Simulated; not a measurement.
# Pb2Br2Nb2, r2SCAN: a self-consistent calculation at fixed positions

Program: an electronic-structure code (development build), plane waves with its own PAW datasets. The cell is a known structure type with other elements put in, at an estimated volume. It was generated, and needn't be a real material.

## Input

Lengths are in Å, energies in eV and positions fractional. Keys for the starting density, mixing and convergence are left out.

```yaml
crystal:
  lattice:
    - [4.24173789, 0.0, 0.0]
    - [0.0, 4.24173789, 0.0]
    - [0.0, 0.0, 7.702102]
  atoms:
    - { symbol: Pb, position: [0.0, 0.5, 0.195] }
    - { symbol: Pb, position: [0.5, 0.0, 0.805] }
    - { symbol: Br, position: [0.0, 0.5, 0.65] }
    - { symbol: Br, position: [0.5, 0.0, 0.35] }
    - { symbol: Nb, position: [0.5, 0.5, 0.0] }
    - { symbol: Nb, position: [0.0, 0.0, 0.0] }
kpoints:
  mp_grid: { grid: [4, 4, 3], shift: [0.0, 0.0, 0.5] }
magnetization:
  spin_polarized: false
scf:
  occupations: { method: fermi_dirac }
  lower_state_search: "off"
hamiltonian:
  pseudopotentials: { kind: paw }
  xc: r2scan
basis:
  ecutwfc: 500
```

## Result

- Free energy: -38548.3095 eV per cell, -6424.7182 eV per atom (its zero depends on the PAW datasets)
- Energy extrapolated to zero smearing: -38548.2238 eV per cell
- Valence electrons: 68
- k-points at the start of the run: 12
- Spin: not polarised

Electrons near each atom are the smooth valence density's integral over a sphere (radii in Å: Pb 1.40, Br 1.40, Nb 1.40). The spheres may overlap, only waves up to 11 Å⁻¹ are summed, and the values aren't ionic charges.

| Atom | Electrons |
|---|---|
| Pb 1 | 12.50 |
| Pb 2 | 12.50 |
| Br 3 | 6.05 |
| Br 4 | 6.05 |
| Nb 5 | 11.72 |
| Nb 6 | 11.72 |

Long-wave Fourier components of the smooth valence density, as its integral over the cell times exp(-iG·r), in electrons:

| h k l | d, Å | Re | Im |
|---|---|---|---|
| 0 0 1 | 7.702 | 24.4 | 0.00 |
| 0 0 2 | 3.851 | 0.53 | 0.00 |
| 0 1 1 | 3.716 | 0.00 | 10.7 |
| 0 1 -1 | 3.716 | 0.00 | -10.7 |
| 1 0 1 | 3.716 | 0.00 | -10.7 |
| 1 0 -1 | 3.716 | 0.00 | 10.7 |
| 1 1 0 | 2.999 | -7.09 | 0.00 |
| 1 -1 0 | 2.999 | -7.09 | 0.00 |
| 0 1 2 | 2.851 | 0.00 | 14.2 |
| 0 1 -2 | 2.851 | 0.00 | -14.2 |
| 1 0 2 | 2.851 | 0.00 | -14.2 |
| 1 0 -2 | 2.851 | 0.00 | 14.2 |
| 1 1 1 | 2.795 | 10.6 | 0.00 |
| 1 1 -1 | 2.795 | 10.6 | 0.00 |

This state isn't known to be the ground state.
